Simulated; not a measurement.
# Sr2Cu2O4, r2SCAN: a self-consistent calculation at fixed positions

Program: an electronic-structure code (development build), plane waves with its own PAW datasets. The cell matches entry 2002258 of the Crystallography Open Database, at 0.983 times its volume per atom.

## Input

Lengths are in Å, energies in eV and positions fractional. Keys for the starting density, mixing and convergence are left out.

```yaml
crystal:
  lattice:
    - [1.77204073, 8.11510154, 0.0]
    - [1.77204073, -8.11510154, 0.0]
    - [0.0, 0.0, -3.89799255]
  atoms:
    - { symbol: Sr, position: [0.3314, 0.6686, 0.75] }
    - { symbol: Sr, position: [0.6686, 0.3314, 0.25] }
    - { symbol: Cu, position: [0.061, 0.939, 0.75], spin: 1.0 }
    - { symbol: Cu, position: [0.939, 0.061, 0.25], spin: 1.0 }
    - { symbol: O, position: [0.945, 0.055, 0.75] }
    - { symbol: O, position: [0.055, 0.945, 0.25] }
    - { symbol: O, position: [0.178, 0.822, 0.75] }
    - { symbol: O, position: [0.822, 0.178, 0.25] }
kpoints:
  mp_grid: { grid: [5, 5, 5], shift: [0.0, 0.0, 0.0] }
magnetization:
  spin_polarized: true
scf:
  occupations: { method: fermi_dirac }
hamiltonian:
  pseudopotentials: { kind: paw }
  xc: r2scan
basis:
  ecutwfc: 500
```

## Result

- Free energy: -22651.9721 eV per cell, -2831.4965 eV per atom (its zero depends on the PAW datasets)
- Energy extrapolated to zero smearing: -22651.9414 eV per cell
- Valence electrons: 82
- k-points at the start of the run: 63 (the crystal's symmetry wasn't imposed)
- Spin: collinear
- Total spin moment of the cell: about 0.0 μB

Electrons near each atom are the smooth valence density's integral over a sphere (radii in Å: Sr 1.40, Cu 1.40, O 0.95). The spheres may overlap, only waves up to 11 Å⁻¹ are summed, and the values aren't ionic charges. The spin moments are the program's own, from other spheres that don't overlap.

| Atom | Electrons | Spin moment, μB |
|---|---|---|
| Sr 1 | 8.12 | 0.00 |
| Sr 2 | 8.12 | 0.00 |
| Cu 3 | 19.29 | 0.08 |
| Cu 4 | 19.29 | -0.08 |
| O 5 | 5.71 | -0.01 |
| O 6 | 5.71 | 0.01 |
| O 7 | 5.69 | 0.01 |
| O 8 | 5.69 | -0.01 |

Long-wave Fourier components of the smooth valence density, as its integral over the cell times exp(-iG·r), in electrons:

| h k l | d, Å | Re | Im |
|---|---|---|---|
| 1 -1 0 | 8.115 | 18.8 | 0.00 |
| 2 -2 0 | 4.058 | -5.08 | 0.00 |
| 1 -1 1 | 3.514 | 13.5 | 0.00 |
| 1 -1 -1 | 3.514 | -13.5 | 0.00 |
| 0 1 0 | 3.462 | 36.6 | 0.00 |
| 1 0 0 | 3.462 | 36.6 | 0.00 |
| 1 -2 0 | 2.965 | 16.6 | 0.00 |
| 2 -1 0 | 2.965 | 16.6 | 0.00 |
| 2 -2 1 | 2.811 | 18.7 | 0.00 |
| 2 -2 -1 | 2.811 | -18.7 | 0.00 |
| 3 -3 0 | 2.705 | -6.51 | 0.00 |
| 0 1 1 | 2.589 | -21.4 | 0.00 |
| 0 1 -1 | 2.589 | 21.4 | 0.00 |
| 1 0 1 | 2.589 | 21.4 | 0.00 |

This state isn't known to be the ground state.
